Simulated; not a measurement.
# Te2IrSm2O10, PBE: a self-consistent calculation at fixed positions

Program: an electronic-structure code (development build), plane waves with its own PAW datasets. The cell is disordered. It was generated, and needn't be a real material.

## Input

Lengths are in Å, energies in eV and positions fractional. Keys for the starting density, mixing and convergence are left out.

```yaml
crystal:
  lattice:
    - [5.765608, -1.012829, -1.051803]
    - [0.289247, 5.910688, -0.384168]
    - [0.787358, 0.390623, 6.540257]
  atoms:
    - { symbol: Te, position: [0.076363, 0.524357, 0.122597] }
    - { symbol: Te, position: [0.611712, 0.157374, 0.190712] }
    - { symbol: Ir, position: [0.981546, 0.82981, 0.711873] }
    - { symbol: Sm, position: [0.877144, 0.310969, 0.676669] }
    - { symbol: Sm, position: [0.438277, 0.628989, 0.784075] }
    - { symbol: O, position: [0.747619, 0.961096, 0.940203] }
    - { symbol: O, position: [0.304172, 0.458064, 0.408801] }
    - { symbol: O, position: [0.717111, 0.6393, 0.130071] }
    - { symbol: O, position: [0.934008, 0.896247, 0.168279] }
    - { symbol: O, position: [0.427992, 0.750803, 0.335639] }
    - { symbol: O, position: [0.54906, 0.986527, 0.511817] }
    - { symbol: O, position: [0.252342, 0.931754, 0.167428] }
    - { symbol: O, position: [0.288335, 0.137267, 0.68293] }
    - { symbol: O, position: [0.311091, 0.146066, 0.401378] }
    - { symbol: O, position: [0.615996, 0.498339, 0.370305] }
kpoints:
  mp_grid: { grid: [3, 3, 3], shift: [0.5, 0.5, 0.5] }
magnetization:
  spin_polarized: false
scf:
  occupations: { method: fermi_dirac }
  lower_state_search: "off"
hamiltonian:
  pseudopotentials: { kind: paw }
  xc: pbe
basis:
  ecutwfc: 420
```

## Result

- Free energy: -48017.2137 eV per cell, -3201.1476 eV per atom (its zero depends on the PAW datasets)
- Energy extrapolated to zero smearing: -48016.3172 eV per cell
- Valence electrons: 141
- k-points at the start of the run: 14
- Spin: not polarised

Electrons near each atom are the smooth valence density's integral over a sphere (radii in Å: Te 1.40, Ir 1.40, Sm 1.40, O 0.95). The spheres may overlap, only waves up to 11 Å⁻¹ are summed, and the values aren't ionic charges.

| Atom | Electrons |
|---|---|
| Te 1 | 13.88 |
| Te 2 | 13.80 |
| Ir 3 | 15.56 |
| Sm 4 | 13.60 |
| Sm 5 | 13.55 |
| O 6 | 5.46 |
| O 7 | 5.39 |
| O 8 | 5.37 |
| O 9 | 5.31 |
| O 10 | 5.30 |
| O 11 | 5.38 |
| O 12 | 5.34 |
| O 13 | 5.35 |
| O 14 | 5.33 |
| O 15 | 5.38 |

Long-wave Fourier components of the smooth valence density, as its integral over the cell times exp(-iG·r), in electrons:

| h k l | d, Å | Re | Im |
|---|---|---|---|
| 0 0 1 | 6.583 | -0.97 | -3.93 |
| 1 0 0 | 5.896 | -2.21 | 3.24 |
| 0 1 0 | 5.893 | 0.10 | 8.22 |
| 1 0 -1 | 4.553 | 12.5 | -6.98 |
| 1 -1 0 | 4.421 | -7.71 | 0.55 |
| 0 1 -1 | 4.407 | 3.95 | 9.50 |
| 0 1 1 | 4.375 | -7.86 | 12.3 |
| 1 0 1 | 4.247 | 8.01 | 22.3 |
| 1 1 0 | 3.954 | 2.76 | 10.3 |
| 1 -1 -1 | 3.753 | 2.78 | -8.40 |
| 1 -1 1 | 3.593 | -12.5 | 15.6 |
| 1 1 -1 | 3.470 | -10.1 | -1.02 |
| 1 1 1 | 3.315 | 7.53 | 23.2 |
| 0 0 2 | 3.291 | -30.0 | -21.5 |

This state isn't known to be the ground state.
